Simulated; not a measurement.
# O10La3Re2Cu6As2Se8, r2SCAN +U: a self-consistent calculation at fixed positions

Program: an electronic-structure code (development build), plane waves with its own PAW datasets. The cell is a stack of two films. It was generated, and needn't be a real material.

## Input

Lengths are in Å, energies in eV and positions fractional. Keys for the starting density, mixing and convergence are left out.

```yaml
crystal:
  lattice:
    - [5.398214, 0.061795, 0.010682]
    - [-0.049818, -5.316366, 0.022364]
    - [0.035456, -0.074155, 18.095836]
  atoms:
    - { symbol: O, position: [0.092327, 0.969476, 0.311997] }
    - { symbol: O, position: [0.719876, 0.590509, 0.293639] }
    - { symbol: O, position: [0.006644, 0.879017, 0.033452] }
    - { symbol: O, position: [0.424713, 0.291384, 0.227676] }
    - { symbol: La, position: [0.147198, 0.531719, 0.303207] }
    - { symbol: La, position: [0.659334, 0.026315, 0.304231] }
    - { symbol: O, position: [0.998801, 0.412029, 0.057105] }
    - { symbol: O, position: [0.889678, 0.305592, 0.204642] }
    - { symbol: O, position: [0.423824, 0.773059, 0.205689] }
    - { symbol: O, position: [0.524627, 0.875522, 0.05791] }
    - { symbol: La, position: [0.21037, 0.086275, 0.132344] }
    - { symbol: Re, position: [0.77557, 0.655289, 0.070901], spin: 2.0 }
    - { symbol: Re, position: [0.644746, 0.521286, 0.191263], spin: -2.0 }
    - { symbol: O, position: [0.897673, 0.77396, 0.164634] }
    - { symbol: O, position: [0.529364, 0.406089, 0.096908] }
    - { symbol: Cu, position: [0.439023, 0.587932, 0.417031], spin: 1.0 }
    - { symbol: Cu, position: [0.944078, 0.09321, 0.718081], spin: -1.0 }
    - { symbol: As, position: [0.948047, 0.094414, 0.417066] }
    - { symbol: As, position: [0.448157, 0.591258, 0.716707] }
    - { symbol: Se, position: [0.689948, 0.834559, 0.494326] }
    - { symbol: Se, position: [0.186826, 0.334225, 0.794535] }
    - { symbol: Se, position: [0.190265, 0.851371, 0.638635] }
    - { symbol: Se, position: [0.68459, 0.362415, 0.938982] }
    - { symbol: Se, position: [0.207158, 0.348883, 0.496452] }
    - { symbol: Se, position: [0.712456, 0.854797, 0.795255] }
    - { symbol: Se, position: [0.705184, 0.339891, 0.639795] }
    - { symbol: Se, position: [0.198534, 0.835191, 0.938684] }
    - { symbol: Cu, position: [0.445324, 0.095121, 0.566057], spin: 1.0 }
    - { symbol: Cu, position: [0.945975, 0.588478, 0.867797], spin: -1.0 }
    - { symbol: Cu, position: [0.947477, 0.596177, 0.569014], spin: 1.0 }
    - { symbol: Cu, position: [0.443425, 0.093314, 0.868227], spin: -1.0 }
kpoints:
  mp_grid: { grid: [4, 4, 1], shift: [0.0, 0.0, 0.0] }
magnetization:
  spin_polarized: true
scf:
  occupations: { method: fermi_dirac }
hamiltonian:
  pseudopotentials: { kind: paw }
  xc: r2scan
  hubbard:
    projectors: all-electron-ortho-atomic
    sites: [{ species: Cu, l: d, u_eff: 2.56 }]
basis:
  ecutwfc: 500
```

## Result

- Free energy: -139588.9122 eV per cell, -4502.8681 eV per atom (its zero depends on the PAW datasets)
- Energy extrapolated to zero smearing: -139588.7868 eV per cell
- Valence electrons: 395
- k-points at the start of the run: 10
- Spin: collinear

Electrons near each atom are the smooth valence density's integral over a sphere (radii in Å: O 0.95, La 1.40, Re 1.40, Cu 1.40, As 1.40, Se 1.40). The spheres may overlap, only waves up to 11 Å⁻¹ are summed, and the values aren't ionic charges. The spin moments are the program's own, from other spheres that don't overlap.

| Atom | Electrons | Spin moment, μB |
|---|---|---|
| O 1 | 5.66 | 0.14 |
| O 2 | 5.83 | 0.00 |
| O 3 | 5.82 | 0.00 |
| O 4 | 5.97 | -0.02 |
| La 5 | 8.30 | -0.01 |
| La 6 | 8.35 | 0.00 |
| O 7 | 5.74 | 0.01 |
| O 8 | 5.89 | -0.04 |
| O 9 | 5.85 | -0.03 |
| O 10 | 5.73 | -0.02 |
| La 11 | 8.25 | -0.01 |
| Re 12 | 15.21 | -0.02 |
| Re 13 | 15.69 | -0.21 |
| O 14 | 5.86 | -0.03 |
| O 15 | 5.84 | -0.03 |
| Cu 16 | 18.67 | 0.01 |
| Cu 17 | 19.00 | 0.01 |
| As 18 | 14.28 | 0.10 |
| As 19 | 14.14 | 0.00 |
| Se 20 | 15.27 | 0.05 |
| Se 21 | 15.26 | 0.01 |
| Se 22 | 15.29 | 0.02 |
| Se 23 | 15.04 | 0.22 |
| Se 24 | 15.29 | 0.03 |
| Se 25 | 15.24 | 0.01 |
| Se 26 | 15.31 | 0.00 |
| Se 27 | 15.05 | 0.02 |
| Cu 28 | 19.02 | 0.02 |
| Cu 29 | 19.05 | 0.05 |
| Cu 30 | 19.02 | 0.01 |
| Cu 31 | 18.90 | 0.04 |

Long-wave Fourier components of the smooth valence density, as its integral over the cell times exp(-iG·r), in electrons:

| h k l | d, Å | Re | Im |
|---|---|---|---|
| 0 0 1 | 18.095 | -14.7 | 34.5 |
| 0 0 2 | 9.048 | 0.20 | -5.56 |
| 0 0 3 | 6.032 | -33.8 | 14.8 |
| 1 0 0 | 5.397 | 0.77 | 19.4 |
| 0 1 0 | 5.315 | -15.5 | 13.2 |
| 1 0 1 | 5.178 | 13.5 | 26.9 |
| 1 0 -1 | 5.166 | -5.85 | -0.01 |
| 0 1 1 | 5.111 | 4.84 | 27.1 |
| 0 1 -1 | 5.088 | -16.5 | -9.81 |
| 1 0 2 | 4.644 | 12.8 | -6.57 |
| 1 0 -2 | 4.627 | -14.7 | -4.36 |
| 0 1 2 | 4.600 | 0.15 | 18.0 |
| 0 1 -2 | 4.566 | -3.46 | 7.32 |
| 0 0 4 | 4.524 | -13.2 | -0.48 |

This state isn't known to be the ground state.
